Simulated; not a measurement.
# O3MnSr2, revPBE with spin-orbit coupling: a self-consistent calculation at fixed positions

Program: an electronic-structure code (development build), plane waves with its own PAW datasets. The cell is a known structure type with other elements put in, at an estimated volume. It was generated, and needn't be a real material.

## Input

Lengths are in Å, energies in eV and positions fractional. Keys for the starting density, mixing and convergence are left out.

```yaml
crystal:
  lattice:
    - [0.0, 3.49543544, 0.0]
    - [3.93594598, 0.0, 0.0]
    - [1.96797249, 1.74771821, -6.34442901]
  atoms:
    - { symbol: O, position: [0.0, 0.5, 0.0] }
    - { symbol: Mn, position: [0.0, 0.0, 0.0], spin: 4.5, spin_axis: [-0.29499, -0.85522, 0.42613] }
    - { symbol: O, position: [0.161, 0.161, 0.678] }
    - { symbol: O, position: [0.839, 0.839, 0.322] }
    - { symbol: Sr, position: [0.353, 0.353, 0.294] }
    - { symbol: Sr, position: [0.647, 0.647, 0.706] }
kpoints:
  mp_grid: { grid: [5, 5, 3], shift: [0.5, 0.5, 0.5] }
magnetization:
  noncollinear: true
  spin_orbit: true
scf:
  occupations: { method: cold, width: 0.0696 }
hamiltonian:
  pseudopotentials: { kind: paw_fr }
  xc: revpbe
basis:
  ecutwfc: 420
```

## Result

- Free energy: -12714.0641 eV per cell, -2119.0107 eV per atom (its zero depends on the PAW datasets)
- Energy extrapolated to zero smearing: -12714.0639 eV per cell
- Valence electrons: 53
- k-points at the start of the run: 38
- Spin: spinor wavefunctions
- Total spin moment of the cell: about (-3.4, -0.5, 0.2) μB

Electrons near each atom are the smooth valence density's integral over a sphere (radii in Å: O 0.95, Mn 1.40, Sr 1.40). The spheres may overlap, only waves up to 11 Å⁻¹ are summed, and the values aren't ionic charges. The spin moments are the program's own, under a smooth weight round each atom that overlaps its neighbours', so an atom can show some of a neighbour's spin and they needn't add up to the total.

| Atom | Electrons | Spin moment (x, y, z), μB |
|---|---|---|
| O 1 | 5.73 | -0.34, -0.05, 0.02 |
| Mn 2 | 14.74 | -2.99, -0.47, 0.21 |
| O 3 | 5.65 | -0.12, -0.02, 0.01 |
| O 4 | 5.65 | -0.12, -0.02, 0.01 |
| Sr 5 | 8.17 | 0.00, 0.00, 0.00 |
| Sr 6 | 8.17 | 0.00, 0.00, 0.00 |

Long-wave Fourier components of the smooth valence density, as its integral over the cell times exp(-iG·r), in electrons:

| h k l | d, Å | Re | Im |
|---|---|---|---|
| 0 0 1 | 6.344 | 9.85 | 0.00 |
| 0 1 0 | 3.759 | 4.87 | 0.00 |
| 0 1 1 | 3.759 | 4.87 | 0.00 |
| 1 0 1 | 3.370 | 14.5 | 0.00 |
| 1 0 0 | 3.370 | 14.5 | 0.00 |
| 0 0 2 | 3.172 | 0.99 | 0.00 |
| 0 1 -1 | 2.881 | 5.17 | 0.00 |
| 0 1 2 | 2.881 | 5.17 | 0.00 |
| 1 0 2 | 2.694 | 13.0 | 0.00 |
| 1 0 -1 | 2.694 | 13.0 | 0.00 |
| 1 1 1 | 2.614 | 21.3 | 0.00 |
| 1 -1 0 | 2.614 | 21.3 | 0.00 |
| 1 -1 1 | 2.417 | -0.22 | 0.00 |
| 1 1 2 | 2.417 | -0.22 | 0.00 |

This state isn't known to be the ground state.
